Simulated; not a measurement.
# Bi2Pd4O8Li2, PBE: a self-consistent calculation at fixed positions

Program: an electronic-structure code (development build), plane waves with its own PAW datasets. The cell is strained, with displaced atoms. It was generated, and needn't be a real material.

## Input

Lengths are in Å, energies in eV and positions fractional. Keys for the starting density, mixing and convergence are left out.

```yaml
crystal:
  lattice:
    - [6.982401, 0.00274, -0.002907]
    - [0.00274, 6.997289, 0.005405]
    - [-0.001832, 0.003406, 4.404302]
  atoms:
    - { symbol: Bi, position: [0.25524, 0.252746, 0.473636] }
    - { symbol: Bi, position: [0.749386, 0.735851, 0.510651] }
    - { symbol: Pd, position: [0.002402, 0.998466, 0.99886] }
    - { symbol: Pd, position: [0.499389, 0.005567, 0.009871] }
    - { symbol: Pd, position: [0.498447, 0.505582, 0.985801] }
    - { symbol: Pd, position: [0.986999, 0.499594, 0.00574] }
    - { symbol: O, position: [0.251219, 0.972418, 0.219983] }
    - { symbol: O, position: [0.52366, 0.248341, 0.234055] }
    - { symbol: O, position: [0.250512, 0.522599, 0.230252] }
    - { symbol: O, position: [0.982901, 0.248528, 0.240179] }
    - { symbol: O, position: [0.747593, 0.023068, 0.759422] }
    - { symbol: O, position: [0.021762, 0.746066, 0.759693] }
    - { symbol: O, position: [0.74557, 0.478403, 0.761384] }
    - { symbol: O, position: [0.474133, 0.752923, 0.761641] }
    - { symbol: Li, position: [0.750544, 0.254572, 0.495197] }
    - { symbol: Li, position: [0.252766, 0.74804, 0.494974] }
kpoints:
  mp_grid: { grid: [3, 3, 4], shift: [0.5, 0.5, 0.0] }
magnetization:
  spin_polarized: false
scf:
  occupations: { method: fermi_dirac, width: 0.0273 }
  lower_state_search: "off"
hamiltonian:
  pseudopotentials: { kind: paw }
  xc: pbe
total_charge: 1
basis:
  ecutwfc: 420
```

## Result

- Free energy: -57639.7590 eV per cell, -3602.4849 eV per atom (its zero depends on the PAW datasets)
- Energy extrapolated to zero smearing: -57639.7430 eV per cell
- Valence electrons: 155
- k-points at the start of the run: 19
- Spin: not polarised

Electrons near each atom are the smooth valence density's integral over a sphere (radii in Å: Bi 1.40, Pd 1.40, O 0.95, Li 1.40). The spheres may overlap, only waves up to 11 Å⁻¹ are summed, and the values aren't ionic charges.

| Atom | Electrons |
|---|---|
| Bi 1 | 12.84 |
| Bi 2 | 12.82 |
| Pd 3 | 17.41 |
| Pd 4 | 17.51 |
| Pd 5 | 17.48 |
| Pd 6 | 17.43 |
| O 7 | 5.65 |
| O 8 | 5.66 |
| O 9 | 5.63 |
| O 10 | 5.65 |
| O 11 | 5.59 |
| O 12 | 5.62 |
| O 13 | 5.70 |
| O 14 | 5.63 |
| Li 15 | 3.55 |
| Li 16 | 3.56 |

Long-wave Fourier components of the smooth valence density, as its integral over the cell times exp(-iG·r), in electrons:

| h k l | d, Å | Re | Im |
|---|---|---|---|
| 0 1 0 | 6.997 | -1.41 | 0.28 |
| 1 0 0 | 6.982 | -0.81 | 0.63 |
| 1 1 0 | 4.944 | -11.7 | -1.74 |
| 1 -1 0 | 4.941 | 11.4 | -2.53 |
| 0 0 1 | 4.404 | 35.7 | -1.08 |
| 0 1 1 | 3.730 | -17.6 | -1.43 |
| 1 0 -1 | 3.727 | 19.0 | 0.58 |
| 0 1 -1 | 3.725 | 20.2 | 1.53 |
| 1 0 1 | 3.724 | -18.7 | -1.18 |
| 0 2 0 | 3.499 | 28.2 | -2.78 |
| 2 0 0 | 3.491 | 28.1 | 2.21 |
| 1 -1 -1 | 3.290 | -13.5 | -2.35 |
| 1 1 1 | 3.290 | 13.5 | 2.24 |
| 1 1 -1 | 3.288 | 13.3 | -3.89 |

This state isn't known to be the ground state.
